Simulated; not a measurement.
# N2Ni4, PBE: a self-consistent calculation at fixed positions

Program: an electronic-structure code (development build), plane waves with its own PAW datasets. The cell is a known structure type with other elements put in, then strained and with its atoms displaced. It was generated, and needn't be a real material.

## Input

Lengths are in Å, energies in eV and positions fractional. Keys for the starting density, mixing and convergence are left out.

```yaml
crystal:
  lattice:
    - [2.567527, -0.000678, 0.006476]
    - [-0.001175, 4.507986, 0.036159]
    - [0.010348, 0.033363, 4.168185]
  atoms:
    - { symbol: "N", position: [0.979871, 0.000212, 0.990496] }
    - { symbol: "N", position: [0.500815, 0.496005, 0.502856] }
    - { symbol: Ni, position: [0.984645, 0.342789, 0.243234] }
    - { symbol: Ni, position: [0.496881, 0.147655, 0.745931] }
    - { symbol: Ni, position: [0.998701, 0.642063, 0.756489] }
    - { symbol: Ni, position: [0.496506, 0.858043, 0.253382] }
kpoints:
  mp_grid: { grid: [7, 4, 4], shift: [0.0, 0.0, 0.0] }
magnetization:
  spin_polarized: false
scf:
  occupations: { method: fermi_dirac }
  lower_state_search: "off"
hamiltonian:
  pseudopotentials: { kind: paw }
  xc: pbe
basis:
  ecutwfc: 420
```

## Result

- Free energy: -24123.4124 eV per cell, -4020.5687 eV per atom (its zero depends on the PAW datasets)
- Energy extrapolated to zero smearing: -24123.3196 eV per cell
- Valence electrons: 82
- k-points at the start of the run: 58
- Spin: not polarised

Electrons near each atom are the smooth valence density's integral over a sphere (radii in Å: N 1.02, Ni 1.38). The spheres may overlap, only waves up to 11 Å⁻¹ are summed, and the values aren't ionic charges.

| Atom | Electrons |
|---|---|
| N 1 | 5.48 |
| N 2 | 5.40 |
| Ni 3 | 19.05 |
| Ni 4 | 19.34 |
| Ni 5 | 19.10 |
| Ni 6 | 19.07 |

Long-wave Fourier components of the smooth valence density, as its integral over the cell times exp(-iG·r), in electrons:

| h k l | d, Å | Re | Im |
|---|---|---|---|
| 0 1 0 | 4.508 | 0.77 | -1.33 |
| 0 0 1 | 4.168 | 0.55 | 0.30 |
| 0 1 1 | 3.085 | 5.14 | -1.23 |
| 0 1 -1 | 3.036 | 6.01 | 1.38 |
| 1 0 0 | 2.567 | -0.08 | 1.19 |
| 0 2 0 | 2.254 | -7.61 | -0.34 |
| 1 -1 0 | 2.232 | -23.4 | -0.37 |
| 1 1 0 | 2.230 | -21.7 | -0.94 |
| 1 0 1 | 2.191 | 7.15 | 0.51 |
| 1 0 -1 | 2.181 | 5.21 | 0.18 |
| 0 0 2 | 2.084 | -38.8 | 0.05 |
| 0 2 1 | 1.996 | 39.9 | 1.27 |
| 1 1 1 | 1.977 | -33.8 | -1.49 |
| 1 -1 -1 | 1.970 | -32.7 | -0.49 |

This state isn't known to be the ground state.
